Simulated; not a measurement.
# Si2S2Hf2, PBE: a self-consistent calculation at fixed positions

Program: an electronic-structure code (development build), plane waves with its own PAW datasets. The cell matches entry 1538432 of the Crystallography Open Database, at 1.035 times its volume per atom.

## Input

Lengths are in Å, energies in eV and positions fractional. Keys for the starting density, mixing and convergence are left out.

```yaml
crystal:
  lattice:
    - [3.560875, 0.0, 0.0]
    - [0.0, 3.560875, 0.0]
    - [0.0, 0.0, 8.092897]
  atoms:
    - { symbol: Si, position: [0.0, 0.0, 0.0] }
    - { symbol: Si, position: [0.5, 0.5, 0.0] }
    - { symbol: S, position: [0.0, 0.5, 0.615] }
    - { symbol: S, position: [0.5, 0.0, 0.385] }
    - { symbol: Hf, position: [0.0, 0.5, 0.269] }
    - { symbol: Hf, position: [0.5, 0.0, 0.731] }
kpoints:
  mp_grid: { grid: [5, 5, 3], shift: [0.0, 0.0, 0.5] }
magnetization:
  spin_polarized: false
scf:
  occupations: { method: fermi_dirac, width: 0.0127 }
  lower_state_search: "off"
hamiltonian:
  pseudopotentials: { kind: paw }
  xc: pbe
basis:
  ecutwfc: 420
```

## Result

- Free energy: -34525.1803 eV per cell, -5754.1967 eV per atom (its zero depends on the PAW datasets)
- Energy extrapolated to zero smearing: -34525.1793 eV per cell
- Valence electrons: 72
- k-points at the start of the run: 12
- Spin: not polarised

Electrons near each atom are the smooth valence density's integral over a sphere (radii in Å: Si 1.40, S 1.32, Hf 1.40). The spheres may overlap, only waves up to 11 Å⁻¹ are summed, and the values aren't ionic charges.

| Atom | Electrons |
|---|---|
| Si 1 | 3.62 |
| Si 2 | 3.62 |
| S 3 | 5.47 |
| S 4 | 5.47 |
| Hf 5 | 23.97 |
| Hf 6 | 23.97 |

Long-wave Fourier components of the smooth valence density, as its integral over the cell times exp(-iG·r), in electrons:

| h k l | d, Å | Re | Im |
|---|---|---|---|
| 0 0 1 | 8.093 | -7.02 | 0.00 |
| 0 0 2 | 4.046 | -34.6 | 0.00 |
| 0 1 1 | 3.259 | 0.00 | 32.3 |
| 0 1 -1 | 3.259 | 0.00 | -32.3 |
| 1 0 1 | 3.259 | 0.00 | -32.3 |
| 1 0 -1 | 3.259 | 0.00 | 32.3 |
| 0 0 3 | 2.698 | 14.9 | 0.00 |
| 0 1 2 | 2.673 | 0.00 | -3.29 |
| 0 1 -2 | 2.673 | 0.00 | 3.29 |
| 1 0 2 | 2.673 | 0.00 | 3.29 |
| 1 0 -2 | 2.673 | 0.00 | -3.29 |
| 1 1 0 | 2.518 | -33.0 | 0.00 |
| 1 -1 0 | 2.518 | -33.0 | 0.00 |
| 1 1 1 | 2.404 | 6.81 | 0.00 |

This state isn't known to be the ground state.
